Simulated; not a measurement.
# Mg6Tl2Pb2, r2SCAN: a self-consistent calculation at fixed positions

Program: an electronic-structure code (development build), plane waves with its own PAW datasets. The cell is a known structure type with other elements put in, at an estimated volume, with no exact symmetry. It was generated, and needn't be a real material.

## Input

Lengths are in Å, energies in eV and positions fractional. Keys for the starting density, mixing and convergence are left out.

```yaml
crystal:
  lattice:
    - [3.87972454, 0.00458954, 0.00835297]
    - [1.93247714, -6.22418027, 0.00386127]
    - [-0.02141451, -0.00050233, -9.95135041]
  atoms:
    - { symbol: Mg, position: [0.953082, 0.124496, 0.747117] }
    - { symbol: Mg, position: [0.084199, 0.880251, 0.266662] }
    - { symbol: Tl, position: [0.278028, 0.530381, 0.741239] }
    - { symbol: Tl, position: [0.771067, 0.451696, 0.254034] }
    - { symbol: Mg, position: [0.643518, 0.693497, 0.949025] }
    - { symbol: Mg, position: [0.3537, 0.274606, 0.480694] }
    - { symbol: Mg, position: [0.342795, 0.304734, 0.047828] }
    - { symbol: Mg, position: [0.652869, 0.760783, 0.564535] }
    - { symbol: Pb, position: [0.003619, 0.04315, 0.012029] }
    - { symbol: Pb, position: [0.998219, 0.051488, 0.504468] }
kpoints:
  mp_grid: { grid: [5, 3, 2], shift: [0.5, 0.0, 0.0] }
magnetization:
  spin_polarized: false
scf:
  occupations: { method: fermi_dirac }
  lower_state_search: "off"
hamiltonian:
  pseudopotentials: { kind: paw }
  xc: r2scan
basis:
  ecutwfc: 500
```

## Result

- Free energy: -58313.4867 eV per cell, -5831.3487 eV per atom (its zero depends on the PAW datasets)
- Energy extrapolated to zero smearing: -58313.4252 eV per cell
- Valence electrons: 114
- k-points at the start of the run: 16
- Spin: not polarised

Electrons near each atom are the smooth valence density's integral over a sphere (radii in Å: Mg 1.40, Tl 1.40, Pb 1.40). The spheres may overlap, only waves up to 11 Å⁻¹ are summed, and the values aren't ionic charges.

| Atom | Electrons |
|---|---|
| Mg 1 | 9.01 |
| Mg 2 | 8.89 |
| Tl 3 | 11.40 |
| Tl 4 | 11.34 |
| Mg 5 | 8.79 |
| Mg 6 | 9.31 |
| Mg 7 | 9.09 |
| Mg 8 | 8.91 |
| Pb 9 | 12.39 |
| Pb 10 | 12.67 |

Long-wave Fourier components of the smooth valence density, as its integral over the cell times exp(-iG·r), in electrons:

| h k l | d, Å | Re | Im |
|---|---|---|---|
| 0 0 1 | 9.951 | -2.27 | 2.21 |
| 0 1 0 | 6.226 | 7.34 | -8.37 |
| 0 1 1 | 5.279 | -7.39 | -0.10 |
| 0 1 -1 | 5.278 | -2.05 | 1.16 |
| 0 0 2 | 4.976 | 12.7 | -5.28 |
| 0 1 2 | 3.887 | 16.2 | -7.86 |
| 0 1 -2 | 3.887 | 21.4 | -5.47 |
| 1 0 0 | 3.707 | 13.9 | -2.00 |
| 1 1 0 | 3.702 | 15.7 | -6.58 |
| 1 0 -1 | 3.478 | -3.64 | 3.67 |
| 1 1 -1 | 3.474 | 6.30 | -1.00 |
| 1 0 1 | 3.469 | 2.26 | -3.35 |
| 1 1 1 | 3.465 | -2.23 | -3.65 |
| 0 0 3 | 3.317 | 3.62 | 3.14 |

This state isn't known to be the ground state.
